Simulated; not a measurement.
# Rh3LaGa2, PBEsol: a self-consistent calculation at fixed positions

Program: an electronic-structure code (development build), plane waves with its own PAW datasets. The cell is a known structure type with other elements put in, then strained and with its atoms displaced. It was generated, and needn't be a real material.

## Input

Lengths are in Å, energies in eV and positions fractional. Keys for the starting density, mixing and convergence are left out.

```yaml
crystal:
  lattice:
    - [5.731709, 0.0244, 0.026711]
    - [-2.844723, 4.823345, -0.088681]
    - [0.018671, -0.060798, 3.851779]
  atoms:
    - { symbol: Rh, position: [0.484677, 0.926801, 0.466577], spin: 1, spin_axis: [-0.28393, 0.87739, 0.38675] }
    - { symbol: Rh, position: [0.508009, 0.477824, 0.503872], spin: 1, spin_axis: [0.97352, -0.0813, 0.21365] }
    - { symbol: Rh, position: [0.015353, 0.538494, 0.544514], spin: 1, spin_axis: [-0.94413, -0.01128, 0.32937] }
    - { symbol: La, position: [0.974839, 0.005188, 0.000186] }
    - { symbol: Ga, position: [0.319767, 0.636673, 0.956214] }
    - { symbol: Ga, position: [0.643385, 0.328472, 0.999013] }
kpoints:
  mp_grid: { grid: [4, 4, 5], shift: [0.5, 0.5, 0.5] }
magnetization:
  noncollinear: true
  spin_orbit: false
scf:
  occupations: { method: fermi_dirac }
hamiltonian:
  pseudopotentials: { kind: paw }
  xc: pbesol
basis:
  ecutwfc: 420
```

## Result

- Free energy: -32667.2138 eV per cell, -5444.5356 eV per atom (its zero depends on the PAW datasets)
- Energy extrapolated to zero smearing: -32667.1568 eV per cell
- Valence electrons: 88
- k-points at the start of the run: 80
- Spin: spinor wavefunctions, with every site's spin moment under 0.01 μB

Electrons near each atom are the smooth valence density's integral over a sphere (radii in Å: Rh 1.40, La 1.40, Ga 1.40). The spheres may overlap, only waves up to 11 Å⁻¹ are summed, and the values aren't ionic charges.

| Atom | Electrons |
|---|---|
| Rh 1 | 16.45 |
| Rh 2 | 16.47 |
| Rh 3 | 16.46 |
| La 4 | 8.18 |
| Ga 5 | 12.83 |
| Ga 6 | 12.41 |

Long-wave Fourier components of the smooth valence density, as its integral over the cell times exp(-iG·r), in electrons:

| h k l | d, Å | Re | Im |
|---|---|---|---|
| 1 0 0 | 4.949 | -18.7 | -2.22 |
| 1 -1 0 | 4.911 | -15.2 | 1.64 |
| 0 1 0 | 4.834 | -20.4 | 6.09 |
| 0 0 1 | 3.850 | -11.7 | 4.06 |
| 1 -1 1 | 3.066 | 5.49 | -1.46 |
| 0 1 -1 | 3.059 | 6.90 | -0.30 |
| 1 0 -1 | 3.050 | 3.35 | -2.61 |
| 1 0 1 | 3.028 | 7.83 | 5.24 |
| 1 -1 -1 | 2.995 | 7.07 | 1.82 |
| 0 1 1 | 2.966 | 3.54 | -13.9 |
| 2 -1 0 | 2.866 | 10.3 | 2.66 |
| 1 1 0 | 2.820 | 12.4 | 3.25 |
| 1 -2 0 | 2.798 | 13.4 | 13.5 |
| 2 0 0 | 2.475 | 21.7 | -1.75 |

This state isn't known to be the ground state.
